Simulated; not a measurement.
# Tl3Ca3Mg3, PBEsol: a self-consistent calculation at fixed positions

Program: an electronic-structure code (development build), plane waves with its own PAW datasets. The cell is a known structure type with other elements put in, then strained and with its atoms displaced. It was generated, and needn't be a real material.

## Input

Lengths are in Å, energies in eV and positions fractional. Keys for the starting density, mixing and convergence are left out.

```yaml
crystal:
  lattice:
    - [3.706452, 6.704039, -0.087998]
    - [-3.750316, 6.729364, 0.076567]
    - [-0.100833, -0.004044, 4.71024]
  atoms:
    - { symbol: Tl, position: [0.357301, 0.345409, 0.457323] }
    - { symbol: Tl, position: [0.688769, 0.650839, 0.41249] }
    - { symbol: Ca, position: [0.587466, 0.432436, 0.040928] }
    - { symbol: Ca, position: [0.448263, 0.99847, 0.933908] }
    - { symbol: Ca, position: [0.993264, 0.58666, 0.066245] }
    - { symbol: Tl, position: [0.973677, 0.996808, 0.011461] }
    - { symbol: Mg, position: [0.176564, 0.789402, 0.451078] }
    - { symbol: Mg, position: [0.759922, 0.974089, 0.571014] }
    - { symbol: Mg, position: [0.929018, 0.269483, 0.495937] }
kpoints:
  mp_grid: { grid: [3, 3, 4], shift: [0.0, 0.5, 0.0] }
magnetization:
  spin_polarized: false
scf:
  occupations: { method: fermi_dirac }
  lower_state_search: "off"
hamiltonian:
  pseudopotentials: { kind: paw }
  xc: pbesol
basis:
  ecutwfc: 420
```

## Result

- Free energy: -45005.0645 eV per cell, -5000.5627 eV per atom (its zero depends on the PAW datasets)
- Energy extrapolated to zero smearing: -45004.9829 eV per cell
- Valence electrons: 99
- k-points at the start of the run: 19
- Spin: not polarised

Electrons near each atom are the smooth valence density's integral over a sphere (radii in Å: Tl 1.40, Ca 1.40, Mg 1.40). The spheres may overlap, only waves up to 11 Å⁻¹ are summed, and the values aren't ionic charges.

| Atom | Electrons |
|---|---|
| Tl 1 | 11.42 |
| Tl 2 | 11.56 |
| Ca 3 | 8.52 |
| Ca 4 | 8.41 |
| Ca 5 | 8.55 |
| Tl 6 | 11.54 |
| Mg 7 | 9.03 |
| Mg 8 | 9.07 |
| Mg 9 | 9.02 |

Long-wave Fourier components of the smooth valence density, as its integral over the cell times exp(-iG·r), in electrons:

| h k l | d, Å | Re | Im |
|---|---|---|---|
| 1 1 0 | 6.717 | 5.54 | 6.00 |
| 0 1 0 | 6.535 | 1.81 | 2.34 |
| 1 0 0 | 6.498 | 5.80 | 10.5 |
| 0 0 1 | 4.707 | -11.0 | -9.62 |
| 0 1 1 | 3.888 | 8.99 | 13.8 |
| 1 0 -1 | 3.884 | 1.66 | 1.38 |
| 1 1 -1 | 3.858 | 3.86 | 0.92 |
| 1 1 1 | 3.851 | -1.47 | -3.32 |
| 1 2 0 | 3.849 | 6.71 | 3.49 |
| 2 1 0 | 3.827 | 21.4 | -2.56 |
| 0 1 -1 | 3.754 | 0.65 | -11.5 |
| 1 0 1 | 3.743 | -0.68 | -3.28 |
| 1 -1 0 | 3.726 | 8.79 | -3.53 |
| 2 2 0 | 3.358 | 4.92 | -0.30 |

This state isn't known to be the ground state.
